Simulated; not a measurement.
# Si4Se4Zr4, r2SCAN: a self-consistent calculation at fixed positions

Program: an electronic-structure code (development build), plane waves with its own PAW datasets. The cell is a crystal's, with a point defect. It was generated, and needn't be a real material. It carries a charge of -1 e.

## Input

Lengths are in Å, energies in eV and positions fractional. Keys for the starting density, mixing and convergence are left out.

```yaml
crystal:
  lattice:
    - [7.18465, -0.0097, -0.020956]
    - [-0.00485, 3.641405, -0.001022]
    - [-0.024171, -0.002358, 8.171233]
  atoms:
    - { symbol: Si, position: [0.036586, 0.004023, 0.963359] }
    - { symbol: Si, position: [0.454697, 0.969031, 0.991903] }
    - { symbol: Si, position: [0.242035, 0.493058, 0.004996] }
    - { symbol: Si, position: [0.723564, 0.51011, 0.995065] }
    - { symbol: Se, position: [0.257541, 0.006963, 0.600812] }
    - { symbol: Se, position: [0.762935, 0.075625, 0.633923] }
    - { symbol: Zr, position: [0.026888, 0.476554, 0.368542] }
    - { symbol: Se, position: [0.501131, 0.517996, 0.394426] }
    - { symbol: Zr, position: [0.284398, 0.98835, 0.270064] }
    - { symbol: Se, position: [0.778519, 0.034026, 0.25527] }
    - { symbol: Zr, position: [0.019633, 0.510051, 0.741267] }
    - { symbol: Zr, position: [0.519789, 0.52647, 0.725252] }
kpoints:
  mp_grid: { grid: [3, 5, 3], shift: [0.5, 0.0, 0.5] }
magnetization:
  spin_polarized: false
scf:
  occupations: { method: fermi_dirac }
  lower_state_search: "off"
hamiltonian:
  pseudopotentials: { kind: paw }
  xc: r2scan
total_charge: -1
basis:
  ecutwfc: 500
```

## Result

- Free energy: -41238.8296 eV per cell, -3436.5691 eV per atom (its zero depends on the PAW datasets)
- Energy extrapolated to zero smearing: -41238.7023 eV per cell
- Valence electrons: 129
- k-points at the start of the run: 23
- Spin: not polarised

Electrons near each atom are the smooth valence density's integral over a sphere (radii in Å: Si 1.40, Se 1.40, Zr 1.40). The spheres may overlap, only waves up to 11 Å⁻¹ are summed, and the values aren't ionic charges.

| Atom | Electrons |
|---|---|
| Si 1 | 3.67 |
| Si 2 | 3.71 |
| Si 3 | 3.90 |
| Si 4 | 3.26 |
| Se 5 | 15.37 |
| Se 6 | 15.39 |
| Zr 7 | 10.33 |
| Se 8 | 15.36 |
| Zr 9 | 10.55 |
| Se 10 | 15.13 |
| Zr 11 | 10.40 |
| Zr 12 | 10.26 |

Long-wave Fourier components of the smooth valence density, as the integral over the cell of the density times exp(-iG·r), in electrons:

| h k l | d, Å | Re | Im |
|---|---|---|---|
| 0 0 1 | 8.171 | -31.9 | -0.52 |
| 1 0 0 | 7.184 | -3.99 | 1.00 |
| 1 0 -1 | 5.411 | 3.92 | -0.35 |
| 1 0 1 | 5.380 | 6.69 | 4.51 |
| 0 0 2 | 4.086 | -23.3 | -3.67 |
| 0 1 0 | 3.641 | 8.48 | -5.87 |
| 2 0 0 | 3.592 | -9.34 | 3.66 |
| 1 0 -2 | 3.561 | -7.80 | -7.22 |
| 1 0 2 | 3.543 | -2.48 | -14.1 |
| 0 1 -1 | 3.327 | -3.45 | 7.92 |
| 0 1 1 | 3.325 | -1.68 | -0.45 |
| 2 0 -1 | 3.296 | -3.38 | -3.93 |
| 2 0 1 | 3.281 | 9.45 | 1.67 |
| 1 -1 0 | 3.252 | -1.28 | 7.95 |

This state isn't known to be the ground state.
